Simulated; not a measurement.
# F4Cs2Ag, a composed functional: a self-consistent calculation at fixed positions

Program: an electronic-structure code (development build), plane waves with its own PAW datasets. The cell matches entry 1509284 of the Crystallography Open Database, at 1.040 times its volume per atom.

## Input

Lengths are in Å, energies in eV and positions fractional. Keys for the starting density, mixing and convergence are left out.

```yaml
crystal:
  lattice:
    - [-2.32023307, 2.32023307, 7.18811344]
    - [2.32023307, -2.32023307, 7.18811344]
    - [2.32023307, 2.32023307, -7.18811344]
  atoms:
    - { symbol: F, position: [0.15, 0.15, 0.0] }
    - { symbol: F, position: [0.85, 0.85, 0.0] }
    - { symbol: Cs, position: [0.36, 0.36, 0.0] }
    - { symbol: Cs, position: [0.64, 0.64, 0.0] }
    - { symbol: F, position: [0.5, 0.0, 0.5] }
    - { symbol: F, position: [0.0, 0.5, 0.5] }
    - { symbol: Ag, position: [0.0, 0.0, 0.0] }
kpoints:
  mp_grid: { grid: [2, 2, 3], shift: [0, 0, 0] }
magnetization:
  spin_polarized: false
scf:
  occupations: { method: fermi_dirac }
hamiltonian:
  pseudopotentials: { kind: paw }
  xc:
    exchange: pbe
    correlation: pbe
    exx: { coeff: 0.292, omega: 0.258 }
basis:
  ecutwfc: 420
```

## Result

The hybrid ran on the mesh above. Its free energy and density were then corrected to a 4×4×6 mesh, by adding the change that a PBE run showed between the two meshes.

- Free energy: -22182.5151 eV per cell, -3168.9307 eV per atom (its zero depends on the PAW datasets)
- Valence electrons: 65
- k-points at the start of the run: 6
- Spin: not polarised

Electrons near each atom are the smooth valence density's integral over a sphere (radii in Å: F 0.96, Cs 1.40, Ag 1.40). The spheres may overlap, only waves up to 11 Å⁻¹ are summed, and the values aren't ionic charges.

| Atom | Electrons |
|---|---|
| F 1 | 6.68 |
| F 2 | 6.68 |
| Cs 3 | 6.70 |
| Cs 4 | 6.70 |
| F 5 | 6.69 |
| F 6 | 6.69 |
| Ag 7 | 17.82 |

Long-wave Fourier components of the smooth valence density, as its integral over the cell times exp(-iG·r), in electrons:

| h k l | d, Å | Re | Im |
|---|---|---|---|
| 1 1 -1 | 7.188 | 24.2 | 0.00 |
| 0 1 0 | 4.416 | 16.2 | 0.00 |
| 0 1 -1 | 4.416 | 16.2 | 0.00 |
| 1 0 0 | 4.416 | 16.2 | 0.00 |
| 1 0 -1 | 4.416 | 16.2 | 0.00 |
| 2 2 -2 | 3.594 | 8.64 | 0.00 |
| 1 2 -2 | 3.334 | 8.69 | 0.00 |
| 1 2 -1 | 3.334 | 8.69 | 0.00 |
| 2 1 -2 | 3.334 | 8.69 | 0.00 |
| 2 1 -1 | 3.334 | 8.69 | 0.00 |
| 0 0 1 | 3.281 | 20.4 | 0.00 |
| 1 -1 0 | 3.281 | 20.4 | 0.00 |
| 0 2 -1 | 2.985 | -3.18 | 0.00 |
| 1 1 0 | 2.985 | -3.18 | 0.00 |

This state isn't known to be the ground state.
